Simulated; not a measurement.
# Cu4O8YBa2, PBE +U: a self-consistent calculation at fixed positions

Program: an electronic-structure code (development build), plane waves with its own PAW datasets. The cell matches entry 1540332 of the Crystallography Open Database, at 1.022 times its volume per atom.

## Input

Lengths are in Å, energies in eV and positions fractional. Keys for the starting density, mixing and convergence are left out.

```yaml
crystal:
  lattice:
    - [-3.88287399, 0.0, 0.0]
    - [0.0, -1.9484779, 13.48086951]
    - [0.0, 1.9484779, 13.48086951]
  atoms:
    - { symbol: Cu, position: [0.0, 0.0668, 0.0668], spin: 1.0 }
    - { symbol: Cu, position: [0.0, 0.9332, 0.9332], spin: 1.0 }
    - { symbol: O, position: [0.0, 0.5538, 0.5538], spin: 0.0 }
    - { symbol: O, position: [0.0, 0.4462, 0.4462], spin: 0.0 }
    - { symbol: Cu, position: [0.0, 0.21316, 0.21316], spin: 1.0 }
    - { symbol: Cu, position: [0.0, 0.78684, 0.78684], spin: 1.0 }
    - { symbol: "Y", position: [0.5, 0.0, 0.0], spin: 0.0 }
    - { symbol: O, position: [0.0, 0.14375, 0.14375], spin: 0.0 }
    - { symbol: O, position: [0.0, 0.85625, 0.85625], spin: 0.0 }
    - { symbol: O, position: [0.5, 0.05418, 0.05418], spin: 0.0 }
    - { symbol: O, position: [0.5, 0.94582, 0.94582], spin: 0.0 }
    - { symbol: O, position: [0.0, 0.71619, 0.71619], spin: 0.0 }
    - { symbol: O, position: [0.0, 0.28381, 0.28381], spin: 0.0 }
    - { symbol: Ba, position: [0.5, 0.63154, 0.63154], spin: 0.0 }
    - { symbol: Ba, position: [0.5, 0.36846, 0.36846], spin: 0.0 }
kpoints:
  mp_grid: { grid: [5, 5, 5], shift: [0.5, 0.5, 0.5] }
magnetization:
  spin_polarized: true
scf:
  occupations: { method: fermi_dirac }
hamiltonian:
  pseudopotentials: { kind: paw }
  xc: pbe
  hubbard:
    projectors: all-electron-ortho-atomic
    sites:
      - { species: Cu, l: d, u_eff: 1.94 }
      - { species: O, l: p, u_eff: 6.5 }
basis:
  ecutwfc: 420
```

## Result

- Free energy: -46753.8237 eV per cell, -3116.9216 eV per atom (its zero depends on the PAW datasets)
- Energy extrapolated to zero smearing: -46753.7743 eV per cell
- Valence electrons: 155
- k-points at the start of the run: 27
- Spin: collinear
- Total spin moment of the cell: about 0.5 μB

Electrons near each atom are the smooth valence density's integral over a sphere (radii in Å: Cu 1.40, O 0.95, Y 1.40, Ba 1.40). The spheres may overlap, only waves up to 11 Å⁻¹ are summed, and the values aren't ionic charges. The spin moments are the program's own, from other spheres that don't overlap.

| Atom | Electrons | Spin moment, μB |
|---|---|---|
| Cu 1 | 19.33 | -0.06 |
| Cu 2 | 19.33 | -0.06 |
| O 3 | 5.70 | -0.02 |
| O 4 | 5.70 | -0.02 |
| Cu 5 | 19.20 | 0.25 |
| Cu 6 | 19.20 | 0.25 |
| Y 7 | 12.83 | 0.00 |
| O 8 | 5.74 | 0.02 |
| O 9 | 5.74 | 0.02 |
| O 10 | 6.33 | 0.00 |
| O 11 | 6.33 | 0.00 |
| O 12 | 5.71 | 0.07 |
| O 13 | 5.71 | 0.07 |
| Ba 14 | 7.40 | 0.00 |
| Ba 15 | 7.40 | 0.00 |

Long-wave Fourier components of the smooth valence density, as its integral over the cell times exp(-iG·r), in electrons:

| h k l | d, Å | Re | Im |
|---|---|---|---|
| 0 1 1 | 13.481 | 5.29 | 0.00 |
| 0 2 2 | 6.740 | 13.3 | 0.00 |
| 0 3 3 | 4.494 | -28.2 | 0.00 |
| 1 0 0 | 3.883 | 68.3 | 0.00 |
| 0 0 1 | 3.857 | 40.0 | 0.00 |
| 0 1 0 | 3.857 | 40.0 | 0.00 |
| 1 1 1 | 3.731 | -23.8 | 0.00 |
| 1 -1 -1 | 3.731 | -23.8 | 0.00 |
| 0 1 2 | 3.575 | -0.09 | 0.00 |
| 0 2 1 | 3.575 | -0.09 | 0.00 |
| 0 4 4 | 3.370 | -37.3 | 0.00 |
| 1 2 2 | 3.365 | 15.1 | 0.00 |
| 1 -2 -2 | 3.365 | 15.1 | 0.00 |
| 0 3 2 | 3.159 | 11.7 | 0.00 |

This state isn't known to be the ground state.
